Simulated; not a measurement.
# CrIr2Li, PBE: a self-consistent calculation at fixed positions

Program: an electronic-structure code (development build), plane waves with its own PAW datasets. The cell is a known structure type with other elements put in, at an estimated volume. It was generated, and needn't be a real material.

## Input

Lengths are in Å, energies in eV and positions fractional. Keys for the starting density, mixing and convergence are left out.

```yaml
crystal:
  lattice:
    - [1.606925, 2.783273, 0.0]
    - [-1.606925, 2.783273, 0.0]
    - [0.0, 0.0, 5.5982]
  atoms:
    - { symbol: Cr, position: [0.0, 0.0, 0.0] }
    - { symbol: Ir, position: [0.3333, 0.3334, 0.2247] }
    - { symbol: Ir, position: [0.6667, 0.6666, 0.7753] }
    - { symbol: Li, position: [0.0, 0.0, 0.5] }
kpoints:
  mp_grid: { grid: [6, 6, 3], shift: [0.0, 0.0, 0.5] }
magnetization:
  spin_polarized: false
scf:
  occupations: { method: methfessel_paxton, width: 0.0201 }
  lower_state_search: "off"
hamiltonian:
  pseudopotentials: { kind: paw }
  xc: pbe
basis:
  ecutwfc: 420
```

## Result

- Free energy: -27449.7514 eV per cell, -6862.4379 eV per atom (its zero depends on the PAW datasets)
- Energy extrapolated to zero smearing: -27449.7514 eV per cell
- Valence electrons: 51
- k-points at the start of the run: 34
- Spin: not polarised

Electrons near each atom are the smooth valence density's integral over a sphere (radii in Å: Cr 1.40, Ir 1.40, Li 1.40). The spheres may overlap, only waves up to 11 Å⁻¹ are summed, and the values aren't ionic charges.

| Atom | Electrons |
|---|---|
| Cr 1 | 15.38 |
| Ir 2 | 16.39 |
| Ir 3 | 16.39 |
| Li 4 | 3.96 |

Long-wave Fourier components of the smooth valence density, as its integral over the cell times exp(-iG·r), in electrons:

| h k l | d, Å | Re | Im |
|---|---|---|---|
| 0 0 1 | 5.598 | 14.3 | 0.00 |
| 0 0 2 | 2.799 | -6.79 | 0.00 |
| 0 1 0 | 2.783 | 1.55 | 0.00 |
| 1 0 0 | 2.783 | 1.56 | 0.00 |
| 1 1 0 | 2.783 | 1.56 | 0.00 |
| 0 1 1 | 2.492 | -8.62 | 0.00 |
| 0 1 -1 | 2.492 | 19.0 | 0.00 |
| 1 0 1 | 2.492 | -8.63 | 0.00 |
| 1 0 -1 | 2.492 | 19.0 | 0.00 |
| 1 1 1 | 2.492 | 19.0 | 0.00 |
| 1 1 -1 | 2.492 | -8.63 | 0.00 |
| 0 1 2 | 1.974 | 10.1 | 0.00 |
| 0 1 -2 | 1.974 | 16.3 | 0.00 |
| 1 0 2 | 1.974 | 10.1 | 0.00 |

This state isn't known to be the ground state.
